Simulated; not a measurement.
# Nb2P2S2, LDA with spin-orbit coupling: a self-consistent calculation at fixed positions

Program: an electronic-structure code (development build), plane waves with its own PAW datasets. The cell is a known structure type with other elements put in, then strained and with its atoms displaced. It was generated, and needn't be a real material.

## Input

Lengths are in Å, energies in eV and positions fractional. Keys for the starting density, mixing and convergence are left out.

```yaml
crystal:
  lattice:
    - [-0.02692, 0.077302, 4.682647]
    - [3.285055, 0.071025, -0.019331]
    - [1.782466, 5.940856, -2.252137]
  atoms:
    - { symbol: Nb, position: [0.627412, 0.879455, 0.237895], spin: 1, spin_axis: [0.27012, 0.9003, -0.3413] }
    - { symbol: Nb, position: [0.392222, 0.133231, 0.771257], spin: 1, spin_axis: [0.27012, 0.9003, -0.3413] }
    - { symbol: P, position: [0.218866, 0.504259, 0.004938] }
    - { symbol: P, position: [0.771733, 0.503841, 0.993926] }
    - { symbol: S, position: [0.216557, 0.765867, 0.420402] }
    - { symbol: S, position: [0.784974, 0.205975, 0.566451] }
kpoints:
  mp_grid: { grid: [4, 6, 3], shift: [0.5, 0.5, 0.0] }
magnetization:
  noncollinear: true
  spin_orbit: true
scf:
  occupations: { method: gaussian, width: 0.128 }
hamiltonian:
  pseudopotentials: { kind: paw_fr }
  xc: lda
basis:
  ecutwfc: 420
```

## Result

- Free energy: -12083.3597 eV per cell, -2013.8933 eV per atom (its zero depends on the PAW datasets)
- Energy extrapolated to zero smearing: -12083.3488 eV per cell
- Valence electrons: 48
- k-points at the start of the run: 72
- Spin: spinor wavefunctions, with every site's spin moment under 0.01 μB

Electrons near each atom are the smooth valence density's integral over a sphere (radii in Å: Nb 1.40, P 1.39, S 1.32). The spheres may overlap, only waves up to 11 Å⁻¹ are summed, and the values aren't ionic charges.

| Atom | Electrons |
|---|---|
| Nb 1 | 11.67 |
| Nb 2 | 11.65 |
| P 3 | 5.12 |
| P 4 | 5.25 |
| S 5 | 5.43 |
| S 6 | 5.44 |

Long-wave Fourier components of the smooth valence density, as its integral over the cell times exp(-iG·r), in electrons:

| h k l | d, Å | Re | Im |
|---|---|---|---|
| 0 0 1 | 5.937 | 1.25 | -0.39 |
| 1 0 0 | 4.405 | -11.1 | 0.88 |
| 1 0 -1 | 4.306 | -10.7 | 0.40 |
| 0 1 1 | 3.200 | 8.86 | -0.50 |
| 0 1 0 | 3.129 | 7.08 | -0.22 |
| 1 0 1 | 3.074 | 5.14 | -0.84 |
| 1 0 -2 | 2.974 | 5.13 | 0.29 |
| 0 0 2 | 2.969 | -6.39 | 1.07 |
| 1 -1 -1 | 2.704 | -8.29 | -0.69 |
| 1 1 0 | 2.672 | -7.99 | 1.54 |
| 0 1 2 | 2.582 | -10.8 | 0.19 |
| 1 1 1 | 2.487 | -5.11 | -0.16 |
| 1 -1 -2 | 2.476 | -5.32 | 0.42 |
| 0 1 -1 | 2.475 | -10.8 | 0.03 |

This state isn't known to be the ground state.
